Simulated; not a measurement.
# Ni4Si4Y3C3, r2SCAN: a self-consistent calculation at fixed positions

Program: an electronic-structure code (development build), plane waves with its own PAW datasets. The cell is a known structure type with other elements put in, at an estimated volume. It was generated, and needn't be a real material.

## Input

Lengths are in Å, energies in eV and positions fractional. Keys for the starting density, mixing and convergence are left out.

```yaml
crystal:
  lattice:
    - [0.0, 3.788174, 0.0]
    - [3.788174, 0.0, 0.0]
    - [1.894087, 1.894087, -13.647338]
  atoms:
    - { symbol: Ni, position: [0.10105, 0.60105, 0.7979] }
    - { symbol: Ni, position: [0.60105, 0.10105, 0.7979] }
    - { symbol: Ni, position: [0.89895, 0.39895, 0.2021] }
    - { symbol: Ni, position: [0.39895, 0.89895, 0.2021] }
    - { symbol: Si, position: [0.1471, 0.1471, 0.7058] }
    - { symbol: Si, position: [0.8529, 0.8529, 0.2942] }
    - { symbol: Si, position: [0.5578, 0.5578, 0.8844] }
    - { symbol: Si, position: [0.4422, 0.4422, 0.1156] }
    - { symbol: "Y", position: [0.0, 0.0, 0.0] }
    - { symbol: C, position: [0.2037, 0.2037, 0.5926] }
    - { symbol: C, position: [0.7963, 0.7963, 0.4074] }
    - { symbol: C, position: [0.5, 0.5, 0.0] }
    - { symbol: "Y", position: [0.29935, 0.29935, 0.4013] }
    - { symbol: "Y", position: [0.70065, 0.70065, 0.5987] }
kpoints:
  mp_grid: { grid: [5, 5, 2], shift: [0.5, 0.5, 0.5] }
magnetization:
  spin_polarized: false
scf:
  occupations: { method: fermi_dirac }
  lower_state_search: "off"
hamiltonian:
  pseudopotentials: { kind: paw }
  xc: r2scan
basis:
  ecutwfc: 500
```

## Result

- Free energy: -38276.4210 eV per cell, -2734.0301 eV per atom (its zero depends on the PAW datasets)
- Energy extrapolated to zero smearing: -38276.3339 eV per cell
- Valence electrons: 133
- k-points at the start of the run: 15
- Spin: not polarised

Electrons near each atom are the smooth valence density's integral over a sphere (radii in Å: Ni 1.38, Si 1.40, Y 1.40, C 1.06). The spheres may overlap, only waves up to 11 Å⁻¹ are summed, and the values aren't ionic charges.

| Atom | Electrons |
|---|---|
| Ni 1 | 18.23 |
| Ni 2 | 18.23 |
| Ni 3 | 18.23 |
| Ni 4 | 18.23 |
| Si 5 | 4.86 |
| Si 6 | 4.86 |
| Si 7 | 4.88 |
| Si 8 | 4.88 |
| Y 9 | 8.80 |
| C 10 | 4.08 |
| C 11 | 4.08 |
| C 12 | 4.51 |
| Y 13 | 8.78 |
| Y 14 | 8.78 |

Long-wave Fourier components of the smooth valence density, as its integral over the cell times exp(-iG·r), in electrons:

| h k l | d, Å | Re | Im |
|---|---|---|---|
| 0 0 1 | 13.647 | 15.3 | 0.00 |
| 0 0 2 | 6.824 | -38.8 | 0.00 |
| 0 0 3 | 4.549 | -32.7 | 0.00 |
| 0 1 0 | 3.752 | 0.08 | 0.00 |
| 0 1 1 | 3.752 | 0.08 | 0.00 |
| 1 0 0 | 3.752 | 0.08 | 0.00 |
| 1 0 1 | 3.752 | 0.08 | 0.00 |
| 0 1 2 | 3.497 | 4.23 | 0.00 |
| 0 1 -1 | 3.497 | 4.23 | 0.00 |
| 1 0 2 | 3.497 | 4.23 | 0.00 |
| 1 0 -1 | 3.497 | 4.23 | 0.00 |
| 0 0 4 | 3.412 | 14.6 | 0.00 |
| 0 1 3 | 3.112 | -2.50 | 0.00 |
| 0 1 -2 | 3.112 | -2.50 | 0.00 |

This state isn't known to be the ground state.
